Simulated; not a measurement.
# Pt3EuB, PBE: a self-consistent calculation at fixed positions

Program: an electronic-structure code (development build), plane waves with its own PAW datasets. The cell is a known structure type with other elements put in, then strained and with its atoms displaced. It was generated, and needn't be a real material.

## Input

Lengths are in Å, energies in eV and positions fractional. Keys for the starting density, mixing and convergence are left out.

```yaml
crystal:
  lattice:
    - [4.283251, 0.007232, 0.036916]
    - [0.007232, 4.48707, -0.03937]
    - [0.036916, -0.03937, 4.323581]
  atoms:
    - { symbol: Pt, position: [0.974453, 0.513071, 0.513442] }
    - { symbol: Pt, position: [0.503415, 0.007496, 0.495136] }
    - { symbol: Pt, position: [0.506698, 0.512562, 0.002307] }
    - { symbol: Eu, position: [0.999765, 0.978441, 0.988142] }
    - { symbol: B, position: [0.499499, 0.492569, 0.508599] }
kpoints:
  mp_grid: { grid: [4, 4, 4], shift: [0.0, 0.0, 0.5] }
magnetization:
  spin_polarized: false
scf:
  occupations: { method: fermi_dirac }
  lower_state_search: "off"
hamiltonian:
  pseudopotentials: { kind: paw }
  xc: pbe
basis:
  ecutwfc: 420
```

## Result

- Free energy: -46487.9658 eV per cell, -9297.5932 eV per atom (its zero depends on the PAW datasets)
- Energy extrapolated to zero smearing: -46487.5038 eV per cell
- Valence electrons: 74
- k-points at the start of the run: 32
- Spin: not polarised

Electrons near each atom are the smooth valence density's integral over a sphere (radii in Å: Pt 1.40, Eu 1.40, B 1.15). The spheres may overlap, only waves up to 11 Å⁻¹ are summed, and the values aren't ionic charges.

| Atom | Electrons |
|---|---|
| Pt 1 | 17.12 |
| Pt 2 | 17.03 |
| Pt 3 | 17.08 |
| Eu 4 | 14.80 |
| B 5 | 3.24 |

Long-wave Fourier components of the smooth valence density, as its integral over the cell times exp(-iG·r), in electrons:

| h k l | d, Å | Re | Im |
|---|---|---|---|
| 0 1 0 | 4.487 | -3.58 | 3.25 |
| 0 0 1 | 4.323 | -3.48 | 1.60 |
| 1 0 0 | 4.283 | -3.65 | 3.13 |
| 0 1 -1 | 3.141 | 0.10 | 2.43 |
| 1 1 0 | 3.103 | -0.06 | -0.02 |
| 1 -1 0 | 3.092 | 0.29 | -3.99 |
| 0 1 1 | 3.085 | -0.29 | 1.45 |
| 1 0 1 | 3.069 | 0.08 | 0.55 |
| 1 0 -1 | 3.017 | 0.33 | -3.57 |
| 1 -1 1 | 2.545 | 34.2 | 1.81 |
| 1 1 1 | 2.521 | 33.8 | 0.09 |
| 1 1 -1 | 2.521 | 33.8 | 0.01 |
| 1 -1 -1 | 2.486 | 32.8 | 1.65 |
| 0 2 0 | 2.243 | 30.1 | -1.25 |

This state isn't known to be the ground state.
